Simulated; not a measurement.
# Ca2C2O6, r2SCAN: a self-consistent calculation at fixed positions

Program: an electronic-structure code (development build), plane waves with its own PAW datasets. The cell matches entry 9000965 of the Crystallography Open Database, at 1.049 times its volume per atom.

## Input

Lengths are in Å, energies in eV and positions fractional. Keys for the starting density, mixing and convergence are left out.

```yaml
crystal:
  lattice:
    - [2.53396599, 1.46298435, 5.77813336]
    - [-2.53396599, 1.46298435, 5.77813336]
    - [0.0, -2.9259687, 5.77813336]
  atoms:
    - { symbol: Ca, position: [0.0, 0.0, 0.0] }
    - { symbol: Ca, position: [0.5, 0.5, 0.5] }
    - { symbol: C, position: [0.25, 0.25, 0.25] }
    - { symbol: C, position: [0.75, 0.75, 0.75] }
    - { symbol: O, position: [0.5067, 0.9933, 0.25] }
    - { symbol: O, position: [0.25, 0.5067, 0.9933] }
    - { symbol: O, position: [0.9933, 0.25, 0.5067] }
    - { symbol: O, position: [0.4933, 0.0067, 0.75] }
    - { symbol: O, position: [0.75, 0.4933, 0.0067] }
    - { symbol: O, position: [0.0067, 0.75, 0.4933] }
kpoints:
  mp_grid: { grid: [4, 4, 4], shift: [0.0, 0.0, 0.0] }
magnetization:
  spin_polarized: false
scf:
  occupations: { method: fermi_dirac }
  lower_state_search: "off"
hamiltonian:
  pseudopotentials: { kind: paw }
  xc: r2scan
basis:
  ecutwfc: 500
```

## Result

- Free energy: -7566.8264 eV per cell, -756.6826 eV per atom (its zero depends on the PAW datasets)
- Energy extrapolated to zero smearing: -7566.8264 eV per cell
- Valence electrons: 64
- k-points at the start of the run: 13
- Spin: not polarised

Electrons near each atom are the smooth valence density's integral over a sphere (radii in Å: Ca 1.40, C 1.06, O 0.95). The spheres may overlap, only waves up to 11 Å⁻¹ are summed, and the values aren't ionic charges.

| Atom | Electrons |
|---|---|
| Ca 1 | 8.44 |
| Ca 2 | 8.44 |
| C 3 | 5.77 |
| C 4 | 5.77 |
| O 5 | 5.97 |
| O 6 | 5.97 |
| O 7 | 5.97 |
| O 8 | 5.97 |
| O 9 | 5.97 |
| O 10 | 5.97 |

Long-wave Fourier components of the smooth valence density, as its integral over the cell times exp(-iG·r), in electrons:

| h k l | d, Å | Re | Im |
|---|---|---|---|
| 1 1 0 | 3.916 | -0.91 | 0.00 |
| 0 1 1 | 3.916 | -0.91 | 0.00 |
| 1 0 1 | 3.916 | -0.91 | 0.00 |
| 1 2 1 | 3.084 | 23.9 | 0.00 |
| 2 1 1 | 3.084 | 23.9 | 0.00 |
| 1 1 2 | 3.084 | 23.9 | 0.00 |
| 2 2 2 | 2.889 | -19.5 | 0.00 |
| 0 1 -1 | 2.534 | 4.10 | 0.00 |
| 1 0 -1 | 2.534 | 4.10 | 0.00 |
| 1 -1 0 | 2.534 | 4.10 | 0.00 |
| 1 2 0 | 2.321 | -15.2 | 0.00 |
| 2 1 0 | 2.321 | 15.2 | 0.00 |
| 0 2 1 | 2.321 | 15.2 | 0.00 |
| 2 0 1 | 2.321 | -15.2 | 0.00 |

This state isn't known to be the ground state.
